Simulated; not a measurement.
# HoBrO4Bi2, a composed functional: a self-consistent calculation at fixed positions

Program: an electronic-structure code (development build), plane waves with its own PAW datasets. The cell is a known structure type with other elements put in, then strained and with its atoms displaced. It was generated, and needn't be a real material.

## Input

Lengths are in Å, energies in eV and positions fractional. Keys for the starting density, mixing and convergence are left out.

```yaml
crystal:
  lattice:
    - [3.765927, 0.000497, 0.001716]
    - [0.000497, 3.766288, 0.001682]
    - [0.00396, 0.003883, 8.699368]
  atoms:
    - { symbol: Ho, position: [0.989195, 0.002207, 0.002379] }
    - { symbol: Br, position: [0.004239, 0.000468, 0.503548] }
    - { symbol: O, position: [0.525397, 0.009164, 0.84303] }
    - { symbol: O, position: [0.003685, 0.50263, 0.843544] }
    - { symbol: O, position: [0.492396, 0.018702, 0.157158] }
    - { symbol: O, position: [0.004715, 0.501124, 0.156419] }
    - { symbol: Bi, position: [0.509909, 0.517565, 0.717599] }
    - { symbol: Bi, position: [0.478219, 0.510828, 0.277283] }
kpoints:
  mp_grid: { grid: [5, 5, 2], shift: [0.0, 0.0, 0.5] }
magnetization:
  spin_polarized: false
scf:
  occupations: { method: fermi_dirac, width: 0.1095 }
  lower_state_search: "off"
hamiltonian:
  pseudopotentials: { kind: paw }
  xc:
    exchange: { pbe: { weight: 1.0, kappa: 0.529, mu: 0.1551 } }
    correlation: pbesol
basis:
  ecutwfc: 420
```

## Result

- Free energy: -40831.5018 eV per cell, -5103.9377 eV per atom (its zero depends on the PAW datasets)
- Energy extrapolated to zero smearing: -40831.1106 eV per cell
- Valence electrons: 82
- k-points at the start of the run: 25
- Spin: not polarised

Electrons near each atom are the smooth valence density's integral over a sphere (radii in Å: Ho 1.40, Br 1.40, O 0.95, Bi 1.40). The spheres may overlap, only waves up to 11 Å⁻¹ are summed, and the values aren't ionic charges.

| Atom | Electrons |
|---|---|
| Ho 1 | 19.12 |
| Br 2 | 6.12 |
| O 3 | 5.73 |
| O 4 | 5.72 |
| O 5 | 5.75 |
| O 6 | 5.75 |
| Bi 7 | 12.90 |
| Bi 8 | 12.96 |

Long-wave Fourier components of the smooth valence density, as its integral over the cell times exp(-iG·r), in electrons:

| h k l | d, Å | Re | Im |
|---|---|---|---|
| 0 0 1 | 8.699 | 21.1 | -0.22 |
| 0 0 2 | 4.350 | -6.73 | -1.31 |
| 0 1 0 | 3.766 | 0.44 | 0.71 |
| 1 0 0 | 3.766 | 0.54 | 0.54 |
| 0 1 1 | 3.457 | 14.0 | -0.95 |
| 1 0 1 | 3.457 | 12.1 | 1.24 |
| 0 1 -1 | 3.455 | 15.2 | -0.88 |
| 1 0 -1 | 3.455 | 17.3 | 1.44 |
| 0 0 3 | 2.900 | 1.35 | 0.00 |
| 0 1 2 | 2.849 | 29.2 | -1.20 |
| 1 0 2 | 2.848 | 29.0 | 1.21 |
| 0 1 -2 | 2.846 | 29.4 | -1.09 |
| 1 0 -2 | 2.846 | 29.7 | 1.23 |
| 1 1 0 | 2.663 | 11.7 | 1.40 |

This state isn't known to be the ground state.
